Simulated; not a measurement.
# Pb, r2SCANh: a self-consistent calculation at fixed positions

Program: an electronic-structure code (development build), plane waves with its own PAW datasets. The cell is a known structure type with other elements put in, then strained and with its atoms displaced. It was generated, and needn't be a real material.

## Input

Lengths are in Å, energies in eV and positions fractional. Keys for the starting density, mixing and convergence are left out.

```yaml
crystal:
  lattice:
    - [-1.997057, 2.10382, 2.029717]
    - [2.020404, -2.052651, 2.001895]
    - [1.965114, 2.020707, -1.978548]
  atoms:
    - { symbol: Pb, position: [0.094101, 0.019694, 0.061631] }
kpoints:
  mp_grid: { grid: [4, 4, 4], shift: [0, 0, 0] }
magnetization:
  spin_polarized: false
scf:
  occupations: { method: fermi_dirac }
hamiltonian:
  pseudopotentials: { kind: paw }
  xc: r2scanh
basis:
  ecutwfc: 500
```

## Result

The hybrid ran on the mesh above. Its free energy and density were then corrected to a 6×6×6 mesh, by adding the change that an r2SCAN run showed between the two meshes.

- Free energy: -11919.7363 eV per cell, -11919.7363 eV per atom (its zero depends on the PAW datasets)
- Valence electrons: 14
- k-points at the start of the run: 36
- Spin: not polarised

Electrons near each atom are the smooth valence density's integral over a sphere (radii in Å: Pb 1.40). The spheres may overlap, only waves up to 11 Å⁻¹ are summed, and the values aren't ionic charges.

| Atom | Electrons |
|---|---|
| Pb 1 | 11.92 |

Long-wave Fourier components of the smooth valence density, as its integral over the cell times exp(-iG·r), in electrons:

| h k l | d, Å | Re | Im |
|---|---|---|---|
| 1 0 0 | 2.919 | 6.01 | -4.04 |
| 1 -1 0 | 2.889 | 6.40 | -3.23 |
| 0 1 0 | 2.851 | 7.00 | -0.87 |
| 0 1 -1 | 2.846 | 6.80 | 1.83 |
| 0 0 1 | 2.843 | 6.50 | -2.65 |
| 1 0 -1 | 2.817 | 6.81 | -1.41 |
| 1 -1 1 | 2.062 | 2.96 | -3.40 |
| 1 1 -1 | 2.015 | 4.10 | -1.40 |
| 1 -1 -1 | 1.992 | 4.23 | -0.34 |
| 2 -1 0 | 1.687 | 1.50 | -2.67 |
| 1 0 1 | 1.676 | 1.68 | -2.50 |
| 1 -2 1 | 1.665 | 2.21 | -1.98 |
| 1 1 0 | 1.665 | 2.24 | -1.94 |
| 2 0 -1 | 1.660 | 2.06 | -2.10 |

This state isn't known to be the ground state.
